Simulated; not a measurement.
# Sr3Si2In2, PBE: a self-consistent calculation at fixed positions

Program: an electronic-structure code (development build), plane waves with its own PAW datasets. The cell is a known structure type with other elements put in, then strained and with its atoms displaced. It was generated, and needn't be a real material.

## Input

Lengths are in Å, energies in eV and positions fractional. Keys for the starting density, mixing and convergence are left out.

```yaml
crystal:
  lattice:
    - [0.003224, 0.001558, 5.204124]
    - [4.315494, 0.004547, 0.002667]
    - [2.166718, 10.027645, -2.597728]
  atoms:
    - { symbol: Sr, position: [0.999478, 0.540447, 0.981802] }
    - { symbol: Si, position: [0.346249, 0.618058, 0.721512] }
    - { symbol: Si, position: [0.628006, 0.415268, 0.248219] }
    - { symbol: In, position: [0.480788, 0.974421, 0.871737] }
    - { symbol: In, position: [0.572981, 0.978354, 0.12863] }
    - { symbol: Sr, position: [0.179868, 0.80014, 0.375343] }
    - { symbol: Sr, position: [0.816746, 0.228069, 0.62102] }
kpoints:
  mp_grid: { grid: [4, 4, 2], shift: [0.0, 0.0, 0.5] }
magnetization:
  spin_polarized: false
scf:
  occupations: { method: fermi_dirac }
  lower_state_search: "off"
hamiltonian:
  pseudopotentials: { kind: paw }
  xc: pbe
basis:
  ecutwfc: 420
```

## Result

- Free energy: -23101.3199 eV per cell, -3300.1886 eV per atom (its zero depends on the PAW datasets)
- Energy extrapolated to zero smearing: -23101.2701 eV per cell
- Valence electrons: 64
- k-points at the start of the run: 16
- Spin: not polarised

Electrons near each atom are the smooth valence density's integral over a sphere (radii in Å: Sr 1.40, Si 1.40, In 1.40). The spheres may overlap, only waves up to 11 Å⁻¹ are summed, and the values aren't ionic charges.

| Atom | Electrons |
|---|---|
| Sr 1 | 8.01 |
| Si 2 | 3.17 |
| Si 3 | 3.24 |
| In 4 | 11.68 |
| In 5 | 11.72 |
| Sr 6 | 7.97 |
| Sr 7 | 7.98 |

Long-wave Fourier components of the smooth valence density, as its integral over the cell times exp(-iG·r), in electrons:

| h k l | d, Å | Re | Im |
|---|---|---|---|
| 0 0 1 | 10.026 | 12.4 | 0.84 |
| 1 0 0 | 5.038 | -10.0 | 3.20 |
| 1 0 -1 | 5.037 | -9.86 | 2.30 |
| 0 0 2 | 5.013 | 1.23 | 0.63 |
| 0 1 1 | 4.221 | 11.0 | 2.35 |
| 0 1 0 | 4.217 | 12.2 | 4.54 |
| 1 0 1 | 4.107 | -10.5 | 2.55 |
| 1 0 -2 | 4.105 | -6.42 | -0.84 |
| 0 1 2 | 3.629 | -14.1 | 1.00 |
| 0 1 -1 | 3.622 | 0.02 | 4.29 |
| 0 0 3 | 3.342 | 0.40 | 2.30 |
| 1 1 0 | 3.324 | -7.85 | 0.77 |
| 1 -1 -1 | 3.320 | -5.53 | 4.86 |
| 1 0 2 | 3.178 | 20.0 | 0.89 |

This state isn't known to be the ground state.
